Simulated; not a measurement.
# Ti2Cl2O2, a composed functional: a self-consistent calculation at fixed positions

Program: an electronic-structure code (development build), plane waves with its own PAW datasets. The cell is strained, with displaced atoms. It was generated, and needn't be a real material.

## Input

Lengths are in Å, energies in eV and positions fractional. Keys for the starting density, mixing and convergence are left out.

```yaml
crystal:
  lattice:
    - [3.748626, 0.009987, -0.102855]
    - [0.008906, 3.466022, 0.01667]
    - [-0.217923, 0.039604, 8.371758]
  atoms:
    - { symbol: Ti, position: [0.003913, 0.498594, 0.118968] }
    - { symbol: Ti, position: [0.490528, 0.001153, 0.877711] }
    - { symbol: Cl, position: [0.015518, 0.003792, 0.319937] }
    - { symbol: Cl, position: [0.498315, 0.503702, 0.673639] }
    - { symbol: O, position: [0.999825, 0.999829, 0.930292] }
    - { symbol: O, position: [0.502474, 0.496743, 0.062825] }
kpoints:
  mp_grid: { grid: [5, 5, 2], shift: [0.5, 0.0, 0.5] }
magnetization:
  spin_polarized: false
scf:
  occupations: { method: fermi_dirac }
  lower_state_search: "off"
hamiltonian:
  pseudopotentials: { kind: paw }
  xc:
    exchange: { pbe: { weight: 1.0, kappa: 1.154, mu: 0.2405 } }
    correlation: lyp
basis:
  ecutwfc: 420
```

## Result

- Free energy: -8346.0620 eV per cell, -1391.0103 eV per atom (its zero depends on the PAW datasets)
- Energy extrapolated to zero smearing: -8345.9673 eV per cell
- Valence electrons: 50
- k-points at the start of the run: 25
- Spin: not polarised

Electrons near each atom are the smooth valence density's integral over a sphere (radii in Å: Ti 1.40, Cl 1.28, O 0.95). The spheres may overlap, only waves up to 11 Å⁻¹ are summed, and the values aren't ionic charges.

| Atom | Electrons |
|---|---|
| Ti 1 | 11.26 |
| Ti 2 | 11.26 |
| Cl 3 | 6.27 |
| Cl 4 | 6.26 |
| O 5 | 5.77 |
| O 6 | 5.77 |

Long-wave Fourier components of the smooth valence density, as its integral over the cell times exp(-iG·r), in electrons:

| h k l | d, Å | Re | Im |
|---|---|---|---|
| 0 0 1 | 8.362 | 20.8 | 0.29 |
| 0 0 2 | 4.181 | 1.99 | 0.07 |
| 1 0 0 | 3.745 | 0.00 | -1.08 |
| 1 0 -1 | 3.488 | 0.31 | 14.4 |
| 0 1 0 | 3.466 | 0.00 | -0.23 |
| 1 0 1 | 3.351 | 0.10 | -14.3 |
| 0 1 1 | 3.213 | -0.27 | 7.09 |
| 0 1 -1 | 3.191 | 0.16 | -7.43 |
| 1 0 -2 | 2.867 | -0.69 | 2.59 |
| 0 0 3 | 2.787 | 0.03 | 0.28 |
| 1 0 2 | 2.718 | 0.29 | -2.22 |
| 0 1 2 | 2.681 | -0.69 | 23.9 |
| 0 1 -2 | 2.656 | -0.75 | -23.8 |
| 1 1 0 | 2.551 | 0.68 | -0.56 |

This state isn't known to be the ground state.
